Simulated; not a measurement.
# Tb2CrH6, PBE: a self-consistent calculation at fixed positions

Program: an electronic-structure code (development build), plane waves with its own PAW datasets. The cell is a known structure type with other elements put in, at an estimated volume. It was generated, and needn't be a real material.

## Input

Lengths are in Å, energies in eV and positions fractional. Keys for the starting density, mixing and convergence are left out.

```yaml
crystal:
  lattice:
    - [5.27675226, 0.0, 0.0]
    - [-2.63837563, 4.569804, 0.0]
    - [0.0, 0.0, 3.92949572]
  atoms:
    - { symbol: Tb, position: [0.3333, 0.6667, 0.2641], spin: 6.0 }
    - { symbol: Tb, position: [0.6667, 0.3333, 0.7359], spin: 6.0 }
    - { symbol: Cr, position: [0.0, 0.0, 0.0], spin: 3.0 }
    - { symbol: H, position: [0.8221, 0.1779, 0.243] }
    - { symbol: H, position: [0.8221, 0.6442, 0.243] }
    - { symbol: H, position: [0.3558, 0.1779, 0.243] }
    - { symbol: H, position: [0.1779, 0.8221, 0.757] }
    - { symbol: H, position: [0.6442, 0.8221, 0.757] }
    - { symbol: H, position: [0.1779, 0.3558, 0.757] }
kpoints:
  mp_grid: { grid: [4, 4, 5], shift: [0.0, 0.0, 0.0] }
magnetization:
  spin_polarized: true
scf:
  occupations: { method: fermi_dirac }
hamiltonian:
  pseudopotentials: { kind: paw }
  xc: pbe
basis:
  ecutwfc: 420
```

## Result

- Free energy: -23363.2423 eV per cell, -2595.9158 eV per atom (its zero depends on the PAW datasets)
- Energy extrapolated to zero smearing: -23363.0568 eV per cell
- Valence electrons: 58
- k-points at the start of the run: 27
- Spin: collinear
- Total spin moment of the cell: about 12.1 μB

Electrons near each atom are the smooth valence density's integral over a sphere (radii in Å: Tb 1.40, Cr 1.40, H 0.66). The spheres may overlap, only waves up to 11 Å⁻¹ are summed, and the values aren't ionic charges. The spin moments are the program's own, from other spheres that don't overlap.

| Atom | Electrons | Spin moment, μB |
|---|---|---|
| Tb 1 | 16.74 | 5.53 |
| Tb 2 | 16.74 | 5.53 |
| Cr 3 | 13.38 | 0.76 |
| H 4 | 0.65 | -0.01 |
| H 5 | 0.65 | -0.01 |
| H 6 | 0.65 | -0.01 |
| H 7 | 0.65 | -0.01 |
| H 8 | 0.65 | -0.01 |
| H 9 | 0.65 | -0.01 |

Long-wave Fourier components of the smooth valence density, as its integral over the cell times exp(-iG·r), in electrons:

| h k l | d, Å | Re | Im |
|---|---|---|---|
| 0 1 0 | 4.570 | -2.68 | 0.00 |
| 1 0 0 | 4.570 | -2.68 | 0.00 |
| 1 -1 0 | 4.570 | -2.70 | 0.00 |
| 0 0 1 | 3.929 | 8.80 | 0.00 |
| 0 1 1 | 2.979 | 28.8 | 0.00 |
| 0 1 -1 | 2.979 | -8.10 | 0.00 |
| 1 0 1 | 2.979 | -8.10 | 0.00 |
| 1 0 -1 | 2.979 | 28.8 | 0.00 |
| 1 -1 1 | 2.979 | 28.8 | 0.00 |
| 1 -1 -1 | 2.979 | -8.09 | 0.00 |
| 1 1 0 | 2.638 | 28.1 | 0.00 |
| 1 -2 0 | 2.638 | 28.1 | 0.00 |
| 2 -1 0 | 2.638 | 28.1 | 0.00 |
| 0 2 0 | 2.285 | -3.26 | 0.00 |

This state isn't known to be the ground state. An open f shell has many self-consistent states, and a run often ends in a higher one.
